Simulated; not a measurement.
# Te4O8S8, r2SCAN: a self-consistent calculation at fixed positions

Program: an electronic-structure code (development build), plane waves with its own PAW datasets. The cell is disordered. It was generated, and needn't be a real material.

## Input

Lengths are in Å, energies in eV and positions fractional. Keys for the starting density, mixing and convergence are left out.

```yaml
crystal:
  lattice:
    - [6.793167, -0.995206, -0.990572]
    - [-0.054367, 8.212957, -0.907866]
    - [-0.516718, 0.517666, 6.93195]
  atoms:
    - { symbol: Te, position: [0.880684, 0.067508, 0.286661] }
    - { symbol: Te, position: [0.747788, 0.67778, 0.446537] }
    - { symbol: Te, position: [0.998958, 0.45582, 0.217374] }
    - { symbol: Te, position: [0.304686, 0.989931, 0.854088] }
    - { symbol: O, position: [0.206004, 0.664718, 0.683837] }
    - { symbol: O, position: [0.831898, 0.626288, 0.865455] }
    - { symbol: O, position: [0.54546, 0.140122, 0.607173] }
    - { symbol: O, position: [0.116407, 0.856228, 0.485087] }
    - { symbol: O, position: [0.172487, 0.228305, 0.612602] }
    - { symbol: O, position: [0.513715, 0.298578, 0.914373] }
    - { symbol: O, position: [0.392861, 0.517299, 0.231464] }
    - { symbol: O, position: [0.617293, 0.356985, 0.232345] }
    - { symbol: S, position: [0.968302, 0.185405, 0.901653] }
    - { symbol: S, position: [0.467751, 0.928422, 0.325972] }
    - { symbol: S, position: [0.832538, 0.341587, 0.5655] }
    - { symbol: S, position: [0.440379, 0.472324, 0.629946] }
    - { symbol: S, position: [0.69367, 0.907365, 0.771258] }
    - { symbol: S, position: [0.494977, 0.686045, 0.975526] }
    - { symbol: S, position: [0.08003, 0.807872, 0.123581] }
    - { symbol: S, position: [0.287118, 0.204885, 0.225143] }
kpoints:
  mp_grid: { grid: [3, 3, 3], shift: [0.5, 0.0, 0.0] }
magnetization:
  spin_polarized: false
scf:
  occupations: { method: cold, width: 0.0101 }
  lower_state_search: "off"
hamiltonian:
  pseudopotentials: { kind: paw }
  xc: r2scan
basis:
  ecutwfc: 500
```

## Result

- Free energy: -39727.6724 eV per cell, -1986.3836 eV per atom (its zero depends on the PAW datasets)
- Energy extrapolated to zero smearing: -39727.6723 eV per cell
- Valence electrons: 160
- k-points at the start of the run: 14
- Spin: not polarised

Electrons near each atom are the smooth valence density's integral over a sphere (radii in Å: Te 1.40, O 0.95, S 1.32). The spheres may overlap, only waves up to 11 Å⁻¹ are summed, and the values aren't ionic charges.

| Atom | Electrons |
|---|---|
| Te 1 | 13.66 |
| Te 2 | 13.61 |
| Te 3 | 13.63 |
| Te 4 | 13.51 |
| O 5 | 5.22 |
| O 6 | 5.26 |
| O 7 | 5.24 |
| O 8 | 5.28 |
| O 9 | 5.26 |
| O 10 | 5.20 |
| O 11 | 5.27 |
| O 12 | 5.25 |
| S 13 | 4.86 |
| S 14 | 4.86 |
| S 15 | 4.78 |
| S 16 | 4.63 |
| S 17 | 4.84 |
| S 18 | 4.73 |
| S 19 | 4.85 |
| S 20 | 4.82 |

Long-wave Fourier components of the smooth valence density, as its integral over the cell times exp(-iG·r), in electrons:

| h k l | d, Å | Re | Im |
|---|---|---|---|
| 0 1 0 | 8.171 | 1.78 | -2.24 |
| 0 0 1 | 6.776 | -8.01 | -11.6 |
| 1 0 0 | 6.687 | 5.12 | 3.14 |
| 1 -1 0 | 5.587 | 2.72 | -11.4 |
| 1 0 -1 | 5.431 | -17.9 | 5.21 |
| 0 1 -1 | 5.397 | 7.71 | -16.6 |
| 0 1 1 | 5.051 | -3.11 | 7.10 |
| 1 1 0 | 4.842 | -3.67 | -9.61 |
| 1 -1 -1 | 4.663 | -21.0 | 0.44 |
| 1 1 -1 | 4.396 | -1.96 | 1.65 |
| 1 0 1 | 4.288 | 9.37 | -27.0 |
| 0 2 0 | 4.085 | 6.32 | -8.32 |
| 1 -1 1 | 4.028 | 6.78 | -5.79 |
| 1 -2 0 | 3.736 | -8.20 | -3.84 |

This state isn't known to be the ground state.
